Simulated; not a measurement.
# TeBa, a composed functional: a self-consistent calculation at fixed positions

Program: an electronic-structure code (development build), plane waves with its own PAW datasets. The cell is a known structure type with other elements put in, at an estimated volume. It was generated, and needn't be a real material.

## Input

Lengths are in Å, energies in eV and positions fractional. Keys for the starting density, mixing and convergence are left out.

```yaml
crystal:
  lattice:
    - [0.0, 3.410501, 3.410501]
    - [3.410501, 0.0, 3.410501]
    - [3.410501, 3.410501, 0.0]
  atoms:
    - { symbol: Te, position: [0.25, 0.25, 0.25] }
    - { symbol: Ba, position: [0.0, 0.0, 0.0] }
kpoints:
  mp_grid: { grid: [3, 3, 3], shift: [0, 0, 0] }
magnetization:
  spin_polarized: false
scf:
  occupations: { method: fermi_dirac, width: 0.0475 }
hamiltonian:
  pseudopotentials: { kind: paw }
  xc: { exchange: pbe, correlation: pbe, exx: { coeff: 0.225 } }
basis:
  ecutwfc: 420
```

## Result

The hybrid ran on the mesh above. Its free energy and density were then corrected to a 5×5×5 mesh, by adding the change that a PBE run showed between the two meshes.

- Free energy: -12937.9235 eV per cell, -6468.9618 eV per atom (its zero depends on the PAW datasets)
- Valence electrons: 26
- k-points at the start of the run: 4
- Spin: not polarised

Electrons near each atom are the smooth valence density's integral over a sphere (radii in Å: Te 1.40, Ba 1.40). The spheres may overlap, only waves up to 11 Å⁻¹ are summed, and the values aren't ionic charges.

| Atom | Electrons |
|---|---|
| Te 1 | 14.46 |
| Ba 2 | 7.56 |

Long-wave Fourier components of the smooth valence density, as its integral over the cell times exp(-iG·r), in electrons:

| h k l | d, Å | Re | Im |
|---|---|---|---|
| 0 0 1 | 3.938 | 5.10 | -11.7 |
| 0 1 0 | 3.938 | 5.10 | -11.7 |
| 1 0 0 | 3.938 | 5.10 | -11.7 |
| 1 1 1 | 3.938 | 5.10 | 11.7 |
| 0 1 1 | 3.410 | -6.21 | 0.00 |
| 1 0 1 | 3.410 | -6.21 | 0.00 |
| 1 1 0 | 3.410 | -6.21 | 0.00 |
| 0 1 -1 | 2.412 | 9.58 | 0.00 |
| 1 0 -1 | 2.412 | 9.58 | 0.00 |
| 1 1 2 | 2.412 | 9.58 | 0.00 |
| 1 2 1 | 2.412 | 9.58 | 0.00 |
| 1 -1 0 | 2.412 | 9.58 | 0.00 |
| 2 1 1 | 2.412 | 9.58 | 0.00 |
| 0 1 2 | 2.057 | 1.11 | 6.14 |

This state isn't known to be the ground state.
